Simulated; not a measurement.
# SGd, PBE0: a self-consistent calculation at fixed positions

Program: an electronic-structure code (development build), plane waves with its own PAW datasets. The cell is a known structure type with other elements put in, at an estimated volume. It was generated, and needn't be a real material.

## Input

Lengths are in Å, energies in eV and positions fractional. Keys for the starting density, mixing and convergence are left out.

```yaml
crystal:
  lattice:
    - [0.0, 2.82862, 2.82862]
    - [2.82862, 0.0, 2.82862]
    - [2.82862, 2.82862, 0.0]
  atoms:
    - { symbol: S, position: [0.5, 0.5, 0.5] }
    - { symbol: Gd, position: [0.0, 0.0, 0.0], spin: 7.0 }
kpoints:
  mp_grid: { grid: [6, 6, 6], shift: [0, 0, 0] }
magnetization:
  spin_polarized: true
scf:
  occupations: { method: gaussian, width: 0.1639 }
hamiltonian:
  pseudopotentials: { kind: paw }
  xc: pbe0
basis:
  ecutwfc: 420
```

## Result

- Free energy: -10240.2426 eV per cell, -5120.1213 eV per atom (its zero depends on the PAW datasets)
- Energy extrapolated to zero smearing: -10240.2408 eV per cell
- Valence electrons: 24
- k-points at the start of the run: 16
- Spin: collinear
- Total spin moment of the cell: about 7.1 μB

Electrons near each atom are the smooth valence density's integral over a sphere (radii in Å: S 1.32, Gd 1.40). The spheres may overlap, only waves up to 11 Å⁻¹ are summed, and the values aren't ionic charges. The spin moments are the program's own, from other spheres that don't overlap.

| Atom | Electrons | Spin moment, μB |
|---|---|---|
| S 1 | 5.49 | -0.04 |
| Gd 2 | 15.68 | 7.03 |

Long-wave Fourier components of the smooth valence density, as its integral over the cell times exp(-iG·r), in electrons:

| h k l | d, Å | Re | Im |
|---|---|---|---|
| 0 1 0 | 3.266 | 8.06 | 0.00 |
| 1 0 0 | 3.266 | 8.06 | 0.00 |
| 0 0 1 | 3.266 | 8.06 | 0.00 |
| 1 1 1 | 3.266 | 8.06 | 0.00 |
| 0 1 1 | 2.829 | 12.2 | 0.00 |
| 1 0 1 | 2.829 | 12.2 | 0.00 |
| 1 1 0 | 2.829 | 12.2 | 0.00 |
| 1 -1 0 | 2.000 | 7.28 | 0.00 |
| 0 1 -1 | 2.000 | 7.28 | 0.00 |
| 1 0 -1 | 2.000 | 7.28 | 0.00 |
| 1 1 2 | 2.000 | 7.28 | 0.00 |
| 1 2 1 | 2.000 | 7.28 | 0.00 |
| 2 1 1 | 2.000 | 7.28 | 0.00 |
| 1 -1 1 | 1.706 | 4.68 | 0.00 |

This state isn't known to be the ground state.
